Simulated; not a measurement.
# Sn3Ho, HSE06: a self-consistent calculation at fixed positions

Program: an electronic-structure code (development build), plane waves with its own PAW datasets. The cell is a known structure type with other elements put in, at an estimated volume. It was generated, and needn't be a real material.

## Input

Lengths are in Å, energies in eV and positions fractional. Keys for the starting density, mixing and convergence are left out.

```yaml
crystal:
  lattice:
    - [4.622509, 0.0, 0.0]
    - [0.0, 4.622509, 0.0]
    - [0.0, 0.0, 4.622509]
  atoms:
    - { symbol: Sn, position: [0.0, 0.5, 0.5] }
    - { symbol: Sn, position: [0.5, 0.0, 0.5] }
    - { symbol: Sn, position: [0.5, 0.5, 0.0] }
    - { symbol: Ho, position: [0.0, 0.0, 0.0] }
kpoints:
  mp_grid: { grid: [2, 2, 2], shift: [0, 0, 0] }
magnetization:
  spin_polarized: false
scf:
  occupations: { method: methfessel_paxton, width: 0.0553 }
hamiltonian:
  pseudopotentials: { kind: paw }
  xc: hse06
basis:
  ecutwfc: 420
```

## Result

The hybrid ran on the mesh above. Its free energy and density were then corrected to a 4×4×4 mesh, by adding the change that a PBE run showed between the two meshes.

- Free energy: -29401.2342 eV per cell, -7350.3086 eV per atom (its zero depends on the PAW datasets)
- Valence electrons: 63
- Spin: not polarised

Electrons near each atom are the smooth valence density's integral over a sphere (radii in Å: Sn 1.40, Ho 1.40). The spheres may overlap, only waves up to 11 Å⁻¹ are summed, and the values aren't ionic charges.

| Atom | Electrons |
|---|---|
| Sn 1 | 12.26 |
| Sn 2 | 12.25 |
| Sn 3 | 12.22 |
| Ho 4 | 18.86 |

Long-wave Fourier components of the smooth valence density, as its integral over the cell times exp(-iG·r), in electrons:

| h k l | d, Å | Re | Im |
|---|---|---|---|
| 0 0 1 | 4.622 | 6.00 | 0.00 |
| 0 1 0 | 4.622 | 6.11 | 0.00 |
| 1 0 0 | 4.622 | 6.06 | 0.00 |
| 0 1 1 | 3.269 | 5.50 | 0.00 |
| 0 1 -1 | 3.269 | 5.49 | 0.00 |
| 1 0 1 | 3.269 | 5.44 | 0.00 |
| 1 0 -1 | 3.269 | 5.44 | 0.00 |
| 1 1 0 | 3.269 | 5.43 | 0.00 |
| 1 -1 0 | 3.269 | 5.45 | 0.00 |
| 1 1 1 | 2.669 | 34.3 | 0.00 |
| 1 1 -1 | 2.669 | 34.2 | 0.00 |
| 1 -1 1 | 2.669 | 34.2 | 0.00 |
| 1 -1 -1 | 2.669 | 34.2 | 0.00 |
| 0 0 2 | 2.311 | 29.5 | 0.00 |

A later search on this cell and these settings reached a state 152 meV per atom lower, so the state above isn't the ground state.
